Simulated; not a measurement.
# Tb4Ge8Co4, PBE: a self-consistent calculation at fixed positions

Program: an electronic-structure code (development build), plane waves with its own PAW datasets. The cell is disordered. It was generated, and needn't be a real material.

## Input

Lengths are in Å, energies in eV and positions fractional. Keys for the starting density, mixing and convergence are left out.

```yaml
crystal:
  lattice:
    - [6.718262, -0.312984, 0.14835]
    - [0.638574, 6.853816, -0.859131]
    - [0.929621, -0.363574, 6.585065]
  atoms:
    - { symbol: Tb, position: [0.828834, 0.091592, 0.57626] }
    - { symbol: Tb, position: [0.058847, 0.29668, 0.14249] }
    - { symbol: Tb, position: [0.463917, 0.991873, 0.978758] }
    - { symbol: Tb, position: [0.437401, 0.859479, 0.491377] }
    - { symbol: Ge, position: [0.288241, 0.63446, 0.900814] }
    - { symbol: Ge, position: [0.419288, 0.493841, 0.161442] }
    - { symbol: Ge, position: [0.729227, 0.366461, 0.941887] }
    - { symbol: Ge, position: [0.792155, 0.903845, 0.170345] }
    - { symbol: Ge, position: [0.702473, 0.644503, 0.773777] }
    - { symbol: Ge, position: [0.330842, 0.288344, 0.784346] }
    - { symbol: Ge, position: [0.222646, 0.19543, 0.465248] }
    - { symbol: Ge, position: [0.738173, 0.585858, 0.254584] }
    - { symbol: Co, position: [0.063901, 0.575744, 0.650454] }
    - { symbol: Co, position: [0.105224, 0.817759, 0.275283] }
    - { symbol: Co, position: [0.424137, 0.468031, 0.519831] }
    - { symbol: Co, position: [0.647191, 0.239329, 0.264167] }
kpoints:
  mp_grid: { grid: [3, 3, 3], shift: [0.5, 0.0, 0.5] }
magnetization:
  spin_polarized: false
scf:
  occupations: { method: fermi_dirac }
  lower_state_search: "off"
hamiltonian:
  pseudopotentials: { kind: paw }
  xc: pbe
basis:
  ecutwfc: 420
```

## Result

- Free energy: -94617.0893 eV per cell, -5913.5681 eV per atom (its zero depends on the PAW datasets)
- Energy extrapolated to zero smearing: -94615.4540 eV per cell
- Valence electrons: 256
- k-points at the start of the run: 14
- Spin: not polarised

Electrons near each atom are the smooth valence density's integral over a sphere (radii in Å: Tb 1.40, Ge 1.40, Co 1.39). The spheres may overlap, only waves up to 11 Å⁻¹ are summed, and the values aren't ionic charges.

| Atom | Electrons |
|---|---|
| Tb 1 | 16.95 |
| Tb 2 | 17.06 |
| Tb 3 | 17.04 |
| Tb 4 | 17.06 |
| Ge 5 | 13.22 |
| Ge 6 | 13.36 |
| Ge 7 | 13.38 |
| Ge 8 | 13.17 |
| Ge 9 | 12.93 |
| Ge 10 | 13.31 |
| Ge 11 | 13.22 |
| Ge 12 | 13.31 |
| Co 13 | 16.38 |
| Co 14 | 16.40 |
| Co 15 | 16.92 |
| Co 16 | 16.89 |

Long-wave Fourier components of the smooth valence density, as its integral over the cell times exp(-iG·r), in electrons:

| h k l | d, Å | Re | Im |
|---|---|---|---|
| 0 1 0 | 6.826 | -22.2 | -9.74 |
| 1 0 0 | 6.619 | -26.0 | -4.48 |
| 0 0 1 | 6.471 | -6.58 | -21.2 |
| 0 1 -1 | 5.164 | -3.70 | 12.6 |
| 1 0 1 | 5.089 | 8.52 | 5.42 |
| 1 1 0 | 4.933 | 6.88 | 12.3 |
| 1 -1 0 | 4.590 | 1.12 | 9.35 |
| 0 1 1 | 4.336 | -11.8 | -18.1 |
| 1 0 -1 | 4.272 | -19.0 | 18.7 |
| 1 -1 1 | 4.248 | -23.7 | -14.3 |
| 1 1 1 | 3.930 | -9.71 | -29.3 |
| 1 1 -1 | 3.915 | -5.23 | 13.3 |
| 0 2 0 | 3.413 | -0.61 | 1.50 |
| 1 -1 -1 | 3.385 | -2.38 | 1.00 |

This state isn't known to be the ground state.
